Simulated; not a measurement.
# Ca6B2N6, a composed functional: a self-consistent calculation at fixed positions

Program: an electronic-structure code (development build), plane waves with its own PAW datasets. The cell is a known structure type with other elements put in, at an estimated volume. It was generated, and needn't be a real material.

## Input

Lengths are in Å, energies in eV and positions fractional. Keys for the starting density, mixing and convergence are left out.

```yaml
crystal:
  lattice:
    - [7.104318, 0.0, 0.0]
    - [-3.552159, 6.152523, 0.0]
    - [0.0, 0.0, 5.067822]
  atoms:
    - { symbol: Ca, position: [0.35678, 0.28378, 0.25] }
    - { symbol: Ca, position: [0.073, 0.35678, 0.75] }
    - { symbol: Ca, position: [0.71622, 0.073, 0.25] }
    - { symbol: Ca, position: [0.64322, 0.71622, 0.75] }
    - { symbol: Ca, position: [0.927, 0.64322, 0.25] }
    - { symbol: Ca, position: [0.28378, 0.927, 0.75] }
    - { symbol: B, position: [0.3333, 0.6667, 0.25] }
    - { symbol: B, position: [0.6666, 0.3333, 0.75] }
    - { symbol: "N", position: [0.0922, 0.3988, 0.25] }
    - { symbol: "N", position: [0.6934, 0.0922, 0.75] }
    - { symbol: "N", position: [0.6012, 0.6934, 0.25] }
    - { symbol: "N", position: [0.9078, 0.6012, 0.75] }
    - { symbol: "N", position: [0.3066, 0.9078, 0.25] }
    - { symbol: "N", position: [0.3988, 0.3066, 0.75] }
kpoints:
  mp_grid: { grid: [3, 3, 4], shift: [0.0, 0.0, 0.5] }
magnetization:
  spin_polarized: false
scf:
  occupations: { method: gaussian, width: 0.1116 }
  lower_state_search: "off"
hamiltonian:
  pseudopotentials: { kind: paw }
  xc:
    exchange: { pbe: { weight: 1.0, kappa: 0.644, mu: 0.1838 } }
    correlation: lda
basis:
  ecutwfc: 420
```

## Result

- Free energy: -13616.6967 eV per cell, -972.6212 eV per atom (its zero depends on the PAW datasets)
- Energy extrapolated to zero smearing: -13616.6967 eV per cell
- Valence electrons: 96
- k-points at the start of the run: 10
- Spin: not polarised

Electrons near each atom are the smooth valence density's integral over a sphere (radii in Å: Ca 1.40, B 1.15, N 1.02). The spheres may overlap, only waves up to 11 Å⁻¹ are summed, and the values aren't ionic charges.

| Atom | Electrons |
|---|---|
| Ca 1 | 8.59 |
| Ca 2 | 8.59 |
| Ca 3 | 8.59 |
| Ca 4 | 8.59 |
| Ca 5 | 8.59 |
| Ca 6 | 8.59 |
| B 7 | 2.65 |
| B 8 | 2.65 |
| N 9 | 4.77 |
| N 10 | 4.77 |
| N 11 | 4.77 |
| N 12 | 4.77 |
| N 13 | 4.77 |
| N 14 | 4.77 |

Long-wave Fourier components of the smooth valence density, as the integral over the cell of the density times exp(-iG·r), in electrons:

| h k l | d, Å | Re | Im |
|---|---|---|---|
| 0 1 0 | 6.152 | -4.38 | 0.00 |
| 1 0 0 | 6.152 | -4.38 | 0.00 |
| 1 -1 0 | 6.152 | -4.38 | 0.00 |
| 0 1 1 | 3.912 | 1.92 | 0.00 |
| 0 1 -1 | 3.912 | -1.92 | 0.00 |
| 1 0 1 | 3.912 | -1.92 | 0.00 |
| 1 0 -1 | 3.912 | 1.92 | 0.00 |
| 1 -1 1 | 3.912 | 1.92 | 0.00 |
| 1 -1 -1 | 3.912 | -1.92 | 0.00 |
| 1 1 0 | 3.552 | -22.5 | 0.00 |
| 1 -2 0 | 3.552 | -22.5 | 0.00 |
| 2 -1 0 | 3.552 | -22.5 | 0.00 |
| 0 2 0 | 3.076 | -7.80 | 0.00 |
| 2 0 0 | 3.076 | -7.80 | 0.00 |

This state isn't known to be the ground state.
